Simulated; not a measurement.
# Sr4Pd4Al2, a composed functional: a self-consistent calculation at fixed positions

Program: an electronic-structure code (development build), plane waves with its own PAW datasets. The cell matches entry 1561386 of the Crystallography Open Database, at 0.999 times its volume per atom.

## Input

Lengths are in Å, energies in eV and positions fractional. Keys for the starting density, mixing and convergence are left out.

```yaml
crystal:
  lattice:
    - [-5.205193, 0.0, 3.020656]
    - [5.205193, 0.0, 3.020656]
    - [0.0, 7.788122, 3.020656]
  atoms:
    - { symbol: Sr, position: [0.30638, 0.6416, 0.09872] }
    - { symbol: Sr, position: [0.74032, 0.4051, 0.90128] }
    - { symbol: Sr, position: [0.3916, 0.55638, 0.59872] }
    - { symbol: Sr, position: [0.1551, 0.99032, 0.40128] }
    - { symbol: Pd, position: [0.74642, 0.069, 0.24458] }
    - { symbol: Pd, position: [0.31358, 0.991, 0.75542] }
    - { symbol: Pd, position: [0.819, 0.99642, 0.74458] }
    - { symbol: Pd, position: [0.741, 0.56358, 0.25542] }
    - { symbol: Al, position: [0.0, 0.0, 0.0] }
    - { symbol: Al, position: [0.75, 0.25, 0.5] }
kpoints:
  mp_grid: { grid: [2, 2, 1], shift: [0, 0, 0] }
magnetization:
  spin_polarized: false
scf:
  occupations: { method: fermi_dirac, width: 0.0106 }
hamiltonian:
  pseudopotentials: { kind: paw }
  xc:
    exchange: pbe
    correlation: pbe
    exx: { coeff: 0.429, omega: 0.102 }
basis:
  ecutwfc: 420
```

## Result

The hybrid ran on the mesh above. Its free energy and density were then corrected to a 4×4×3 mesh, by adding the change that a PBE run showed between the two meshes.

- Free energy: -43187.4878 eV per cell, -4318.7488 eV per atom (its zero depends on the PAW datasets)
- Valence electrons: 118
- k-points at the start of the run: 3
- Spin: not polarised

Electrons near each atom are the smooth valence density's integral over a sphere (radii in Å: Sr 1.40, Pd 1.40, Al 1.40). The spheres may overlap, only waves up to 11 Å⁻¹ are summed, and the values aren't ionic charges.

| Atom | Electrons |
|---|---|
| Sr 1 | 8.01 |
| Sr 2 | 8.02 |
| Sr 3 | 8.01 |
| Sr 4 | 8.02 |
| Pd 5 | 17.39 |
| Pd 6 | 17.39 |
| Pd 7 | 17.39 |
| Pd 8 | 17.39 |
| Al 9 | 2.17 |
| Al 10 | 2.17 |

Long-wave Fourier components of the smooth valence density, as its integral over the cell times exp(-iG·r), in electrons:

| h k l | d, Å | Re | Im |
|---|---|---|---|
| 0 1 0 | 4.954 | 22.3 | 3.42 |
| 0 1 1 | 4.954 | -3.45 | 22.3 |
| 1 0 0 | 4.954 | -3.42 | 22.3 |
| 1 0 1 | 4.954 | 22.3 | 3.45 |
| 1 -1 1 | 4.328 | -8.83 | -0.01 |
| 1 -1 -1 | 4.328 | -8.83 | 0.01 |
| 0 0 2 | 3.894 | -45.3 | 0.02 |
| 0 1 2 | 3.683 | -20.3 | 7.11 |
| 0 1 -1 | 3.683 | -7.12 | -20.4 |
| 1 0 2 | 3.683 | -7.11 | -20.3 |
| 1 0 -1 | 3.683 | -20.4 | 7.12 |
| 1 -1 2 | 3.118 | 18.7 | 0.03 |
| 1 -1 -2 | 3.118 | -18.7 | 0.03 |
| 1 -2 0 | 2.954 | -7.64 | 7.34 |

This state isn't known to be the ground state.
